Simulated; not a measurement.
# Y6CoBi2, r2SCAN: a self-consistent calculation at fixed positions

Program: an electronic-structure code (development build), plane waves with its own PAW datasets. The cell is a known structure type with other elements put in, at an estimated volume. It was generated, and needn't be a real material.

## Input

Lengths are in Å, energies in eV and positions fractional. Keys for the starting density, mixing and convergence are left out.

```yaml
crystal:
  lattice:
    - [8.19551, 0.0, 0.0]
    - [-4.097755, 7.097524, 0.0]
    - [0.0, 0.0, 4.212279]
  atoms:
    - { symbol: "Y", position: [0.236, 0.0, 0.0] }
    - { symbol: "Y", position: [0.764, 0.764, 0.0] }
    - { symbol: "Y", position: [0.0, 0.236, 0.0] }
    - { symbol: "Y", position: [0.597, 0.0, 0.5] }
    - { symbol: "Y", position: [0.403, 0.403, 0.5] }
    - { symbol: "Y", position: [0.0, 0.597, 0.5] }
    - { symbol: Co, position: [0.0, 0.0, 0.5] }
    - { symbol: Bi, position: [0.3333, 0.6667, 0.0] }
    - { symbol: Bi, position: [0.6667, 0.3333, 0.0] }
kpoints:
  mp_grid: { grid: [3, 3, 4], shift: [0.0, 0.0, 0.5] }
magnetization:
  spin_polarized: false
scf:
  occupations: { method: fermi_dirac }
  lower_state_search: "off"
hamiltonian:
  pseudopotentials: { kind: paw }
  xc: r2scan
basis:
  ecutwfc: 500
```

## Result

- Free energy: -53116.7747 eV per cell, -5901.8639 eV per atom (its zero depends on the PAW datasets)
- Energy extrapolated to zero smearing: -53116.5981 eV per cell
- Valence electrons: 113
- k-points at the start of the run: 8
- Spin: not polarised

Electrons near each atom are the smooth valence density's integral over a sphere (radii in Å: Y 1.40, Co 1.39, Bi 1.40). The spheres may overlap, only waves up to 11 Å⁻¹ are summed, and the values aren't ionic charges.

| Atom | Electrons |
|---|---|
| Y 1 | 8.90 |
| Y 2 | 8.90 |
| Y 3 | 8.90 |
| Y 4 | 8.81 |
| Y 5 | 8.80 |
| Y 6 | 8.81 |
| Co 7 | 16.55 |
| Bi 8 | 13.10 |
| Bi 9 | 13.10 |

Long-wave Fourier components of the smooth valence density, as its integral over the cell times exp(-iG·r), in electrons:

| h k l | d, Å | Re | Im |
|---|---|---|---|
| 0 1 0 | 7.098 | 8.00 | 0.00 |
| 1 0 0 | 7.098 | 8.00 | 0.00 |
| 1 -1 0 | 7.098 | 7.99 | 0.00 |
| 0 0 1 | 4.212 | 6.68 | 0.00 |
| 1 1 0 | 4.098 | 20.5 | 1.85 |
| 1 -2 0 | 4.098 | 20.5 | 1.85 |
| 2 -1 0 | 4.098 | 20.5 | -1.85 |
| 0 1 1 | 3.622 | -11.8 | 0.00 |
| 0 1 -1 | 3.622 | -11.8 | 0.00 |
| 1 0 1 | 3.622 | -11.8 | 0.00 |
| 1 0 -1 | 3.622 | -11.8 | 0.00 |
| 1 -1 1 | 3.622 | -11.8 | 0.00 |
| 1 -1 -1 | 3.622 | -11.8 | 0.00 |
| 0 2 0 | 3.549 | 8.65 | 0.00 |

This state isn't known to be the ground state.
